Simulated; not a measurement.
# Nb4Te6, r2SCAN: a self-consistent calculation at fixed positions

Program: an electronic-structure code (development build), plane waves with its own PAW datasets. The cell is a known structure type with other elements put in, then strained and with its atoms displaced. It was generated, and needn't be a real material.

## Input

Lengths are in Å, energies in eV and positions fractional. Keys for the starting density, mixing and convergence are left out.

```yaml
crystal:
  lattice:
    - [6.921388, -0.006841, -0.078347]
    - [-0.003613, 3.784387, 0.015247]
    - [-2.379289, 0.042048, 9.687521]
  atoms:
    - { symbol: Nb, position: [0.104459, 0.260321, 0.632205] }
    - { symbol: Nb, position: [0.877991, 0.745457, 0.375543] }
    - { symbol: Te, position: [0.977443, 0.251097, 0.152993] }
    - { symbol: Te, position: [0.021412, 0.754092, 0.841381] }
    - { symbol: Te, position: [0.732894, 0.235324, 0.517388] }
    - { symbol: Te, position: [0.264408, 0.753336, 0.490854] }
    - { symbol: Nb, position: [0.311983, 0.254664, 0.006264] }
    - { symbol: Nb, position: [0.678814, 0.761925, 0.988669] }
    - { symbol: Te, position: [0.519592, 0.256781, 0.799868] }
    - { symbol: Te, position: [0.486642, 0.735916, 0.207722] }
kpoints:
  mp_grid: { grid: [3, 5, 2], shift: [0.5, 0.0, 0.5] }
magnetization:
  spin_polarized: false
scf:
  occupations: { method: fermi_dirac }
  lower_state_search: "off"
hamiltonian:
  pseudopotentials: { kind: paw }
  xc: r2scan
basis:
  ecutwfc: 500
```

## Result

- Free energy: -60228.2062 eV per cell, -6022.8206 eV per atom (its zero depends on the PAW datasets)
- Energy extrapolated to zero smearing: -60228.1090 eV per cell
- Valence electrons: 148
- k-points at the start of the run: 15
- Spin: not polarised

Electrons near each atom are the smooth valence density's integral over a sphere (radii in Å: Nb 1.40, Te 1.40). The spheres may overlap, only waves up to 11 Å⁻¹ are summed, and the values aren't ionic charges.

| Atom | Electrons |
|---|---|
| Nb 1 | 11.35 |
| Nb 2 | 11.33 |
| Te 3 | 14.16 |
| Te 4 | 14.20 |
| Te 5 | 14.36 |
| Te 6 | 14.29 |
| Nb 7 | 11.20 |
| Nb 8 | 11.24 |
| Te 9 | 14.31 |
| Te 10 | 14.27 |

Long-wave Fourier components of the smooth valence density, as its integral over the cell times exp(-iG·r), in electrons:

| h k l | d, Å | Re | Im |
|---|---|---|---|
| 0 0 1 | 9.660 | 2.76 | 1.65 |
| 1 0 0 | 6.703 | 4.88 | 1.29 |
| 1 0 -1 | 6.291 | -17.5 | -1.84 |
| 1 0 1 | 4.958 | -2.61 | 0.36 |
| 0 0 2 | 4.830 | 13.0 | 0.03 |
| 1 0 -2 | 4.485 | 9.00 | 1.88 |
| 0 1 0 | 3.784 | -0.39 | 0.00 |
| 0 1 1 | 3.533 | 14.4 | -0.53 |
| 1 0 2 | 3.524 | -6.05 | -1.94 |
| 0 1 -1 | 3.514 | -15.5 | -1.90 |
| 2 0 -1 | 3.443 | 5.10 | -1.40 |
| 2 0 0 | 3.352 | 12.0 | -1.34 |
| 1 1 0 | 3.296 | 2.55 | 0.79 |
| 1 -1 0 | 3.295 | -1.17 | 2.30 |

This state isn't known to be the ground state.
